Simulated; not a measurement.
# Bi2YO4Lu, PBE: a self-consistent calculation at fixed positions

Program: an electronic-structure code (development build), plane waves with its own PAW datasets. The cell is a known structure type with other elements put in, at an estimated volume. It was generated, and needn't be a real material.

## Input

Lengths are in Å, energies in eV and positions fractional. Keys for the starting density, mixing and convergence are left out.

```yaml
crystal:
  lattice:
    - [3.779928, 0.0, 0.0]
    - [0.0, 3.779928, 0.0]
    - [0.0, 0.0, 9.318765]
  atoms:
    - { symbol: Bi, position: [0.5, 0.5, 0.7428] }
    - { symbol: Bi, position: [0.5, 0.5, 0.2572] }
    - { symbol: "Y", position: [0.0, 0.0, 0.5] }
    - { symbol: O, position: [0.5, 0.0, 0.86] }
    - { symbol: O, position: [0.0, 0.5, 0.86] }
    - { symbol: O, position: [0.5, 0.0, 0.14] }
    - { symbol: O, position: [0.0, 0.5, 0.14] }
    - { symbol: Lu, position: [0.0, 0.0, 0.0] }
kpoints:
  mp_grid: { grid: [5, 5, 2], shift: [0.0, 0.0, 0.5] }
magnetization:
  spin_polarized: false
scf:
  occupations: { method: fermi_dirac }
  lower_state_search: "off"
hamiltonian:
  pseudopotentials: { kind: paw }
  xc: pbe
basis:
  ecutwfc: 420
```

## Result

- Free energy: -45644.9858 eV per cell, -5705.6232 eV per atom (its zero depends on the PAW datasets)
- Energy extrapolated to zero smearing: -45644.9193 eV per cell
- Valence electrons: 90
- k-points at the start of the run: 6
- Spin: not polarised

Electrons near each atom are the smooth valence density's integral over a sphere (radii in Å: Bi 1.40, Y 1.40, O 0.95, Lu 1.40). The spheres may overlap, only waves up to 11 Å⁻¹ are summed, and the values aren't ionic charges.

| Atom | Electrons |
|---|---|
| Bi 1 | 12.95 |
| Bi 2 | 12.95 |
| Y 3 | 8.87 |
| O 4 | 5.75 |
| O 5 | 5.75 |
| O 6 | 5.75 |
| O 7 | 5.75 |
| Lu 8 | 23.11 |

Long-wave Fourier components of the smooth valence density, as its integral over the cell times exp(-iG·r), in electrons:

| h k l | d, Å | Re | Im |
|---|---|---|---|
| 0 0 1 | 9.319 | 27.4 | 0.00 |
| 0 0 2 | 4.659 | 2.60 | 0.00 |
| 0 1 0 | 3.780 | 6.55 | 0.00 |
| 1 0 0 | 3.780 | 6.55 | 0.00 |
| 0 1 1 | 3.503 | 13.6 | 0.00 |
| 0 1 -1 | 3.503 | 13.6 | 0.00 |
| 1 0 1 | 3.503 | 13.6 | 0.00 |
| 1 0 -1 | 3.503 | 13.6 | 0.00 |
| 0 0 3 | 3.106 | -1.75 | 0.00 |
| 0 1 2 | 2.935 | 37.5 | 0.00 |
| 0 1 -2 | 2.935 | 37.5 | 0.00 |
| 1 0 2 | 2.935 | 37.5 | 0.00 |
| 1 0 -2 | 2.935 | 37.5 | 0.00 |
| 1 1 0 | 2.673 | 17.4 | 0.00 |

This state isn't known to be the ground state.
